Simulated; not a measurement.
# Bi8Ho4, r2SCAN: a self-consistent calculation at fixed positions

Program: an electronic-structure code (development build), plane waves with its own PAW datasets. The cell is a known structure type with other elements put in, at an estimated volume. It was generated, and needn't be a real material.

## Input

Lengths are in Å, energies in eV and positions fractional. Keys for the starting density, mixing and convergence are left out.

```yaml
crystal:
  lattice:
    - [-6.036085, 0.0, 0.0]
    - [3.018043, 0.0, 10.201428]
    - [3.018043, 5.399906, 0.0]
  atoms:
    - { symbol: Bi, position: [0.04615, 0.0923, 0.25] }
    - { symbol: Bi, position: [0.20385, 0.4077, 0.25] }
    - { symbol: Bi, position: [0.95385, 0.9077, 0.75] }
    - { symbol: Bi, position: [0.79615, 0.5923, 0.75] }
    - { symbol: Bi, position: [0.4571, 0.25, 0.9142] }
    - { symbol: Bi, position: [0.7929, 0.25, 0.5858] }
    - { symbol: Bi, position: [0.5429, 0.75, 0.0858] }
    - { symbol: Bi, position: [0.2071, 0.75, 0.4142] }
    - { symbol: Ho, position: [0.49898, 0.99796, 0.25] }
    - { symbol: Ho, position: [0.75102, 0.50204, 0.25] }
    - { symbol: Ho, position: [0.50102, 0.00204, 0.75] }
    - { symbol: Ho, position: [0.24898, 0.49796, 0.75] }
kpoints:
  mp_grid: { grid: [4, 2, 4], shift: [0.0, 0.0, 0.0] }
magnetization:
  spin_polarized: false
scf:
  occupations: { method: fermi_dirac }
  lower_state_search: standard
hamiltonian:
  pseudopotentials: { kind: paw }
  xc: r2scan
basis:
  ecutwfc: 500
```

## Result

- Free energy: -144604.8248 eV per cell, -12050.4021 eV per atom (its zero depends on the PAW datasets)
- Energy extrapolated to zero smearing: -144604.0795 eV per cell
- Valence electrons: 204
- k-points at the start of the run: 20 (the crystal's symmetry wasn't imposed)
- Spin: not polarised

Electrons near each atom are the smooth valence density's integral over a sphere (radii in Å: Bi 1.40, Ho 1.40). The spheres may overlap, only waves up to 11 Å⁻¹ are summed, and the values aren't ionic charges.

| Atom | Electrons |
|---|---|
| Bi 1 | 12.90 |
| Bi 2 | 12.90 |
| Bi 3 | 12.90 |
| Bi 4 | 12.90 |
| Bi 5 | 12.93 |
| Bi 6 | 12.93 |
| Bi 7 | 12.93 |
| Bi 8 | 12.93 |
| Ho 9 | 19.08 |
| Ho 10 | 19.08 |
| Ho 11 | 19.08 |
| Ho 12 | 19.08 |

Long-wave Fourier components of the smooth valence density, as its integral over the cell times exp(-iG·r), in electrons:

| h k l | d, Å | Re | Im |
|---|---|---|---|
| 1 -1 -1 | 5.102 | 22.1 | -0.01 |
| 1 0 -1 | 5.102 | -22.1 | 0.01 |
| 1 -1 0 | 5.102 | -22.1 | -0.01 |
| 1 0 0 | 5.102 | -22.1 | -0.01 |
| 0 2 0 | 5.101 | 42.0 | 0.00 |
| 0 1 1 | 4.772 | -0.69 | -0.01 |
| 0 1 -1 | 4.772 | 0.69 | -0.01 |
| 1 -2 -1 | 4.165 | -21.0 | 0.00 |
| 1 1 -1 | 4.165 | 21.0 | 0.00 |
| 1 -2 0 | 4.165 | -21.0 | 0.00 |
| 1 1 0 | 4.165 | -21.0 | 0.00 |
| 1 -3 -1 | 3.226 | -3.52 | 0.00 |
| 1 -3 0 | 3.226 | 3.52 | 0.00 |
| 1 2 -1 | 3.226 | 3.52 | 0.00 |

This state isn't known to be the ground state.
